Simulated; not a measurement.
# CV2, PBE: a self-consistent calculation at fixed positions

Program: an electronic-structure code (development build), plane waves with its own PAW datasets. The system is an isolated atom, molecule or cluster in a periodic box.

## Input

Lengths are in Å, energies in eV and positions fractional. Keys for the starting density, mixing and convergence are left out.

```yaml
crystal:
  lattice:
    - [11.889772, 0.0, 0.0]
    - [0.0, 11.518878, 0.0]
    - [0.0, 0.0, 12.808424]
  atoms:
    - { symbol: C, position: [0.502342996, 0.506809759, 0.499264782] }
    - { symbol: V, position: [0.581431393, 0.567953986, 0.388547814] }
    - { symbol: V, position: [0.418568607, 0.432046014, 0.611452186] }
kpoints:
  mp_grid: { grid: [1, 1, 1], shift: [0.0, 0.0, 0.0] }
magnetization:
  spin_polarized: false
scf:
  occupations: { method: fermi_dirac, width: 0.0181 }
  lower_state_search: "off"
hamiltonian:
  pseudopotentials: { kind: paw }
  xc: pbe
basis:
  ecutwfc: 420
```

## Result

- Free energy: -6062.2368 eV per cell, -2020.7456 eV per atom (its zero depends on the PAW datasets)
- Energy extrapolated to zero smearing: -6062.1941 eV per cell
- Valence electrons: 30
- k-points at the start of the run: 1
- Spin: not polarised

Electrons near each atom are the smooth valence density's integral over a sphere (radii in Å: C 1.06, V 1.40). The spheres may overlap, only waves up to 11 Å⁻¹ are summed, and the values aren't ionic charges.

| Atom | Electrons |
|---|---|
| C 1 | 3.65 |
| V 2 | 11.97 |
| V 3 | 11.80 |

Long-wave Fourier components of the smooth valence density, as its integral over the cell times exp(-iG·r), in electrons:

| h k l | d, Å | Re | Im |
|---|---|---|---|
| 0 0 1 | 12.808 | -23.3 | -0.01 |
| 1 0 0 | 11.890 | -25.7 | 0.06 |
| 0 1 0 | 11.519 | -26.6 | 0.17 |
| 1 0 1 | 8.714 | 27.5 | -0.04 |
| 1 0 -1 | 8.714 | 12.7 | -0.06 |
| 0 1 1 | 8.565 | 26.9 | -0.15 |
| 0 1 -1 | 8.565 | 14.5 | -0.18 |
| 1 1 0 | 8.273 | 18.2 | -0.23 |
| 1 -1 0 | 8.273 | 27.6 | 0.11 |
| 1 1 1 | 6.949 | -26.2 | 0.20 |
| 1 1 -1 | 6.949 | -2.66 | 0.22 |
| 1 -1 1 | 6.949 | -22.7 | -0.13 |
| 1 -1 -1 | 6.949 | -20.3 | -0.09 |
| 0 0 2 | 6.404 | 7.94 | 0.02 |

This state isn't known to be the ground state.
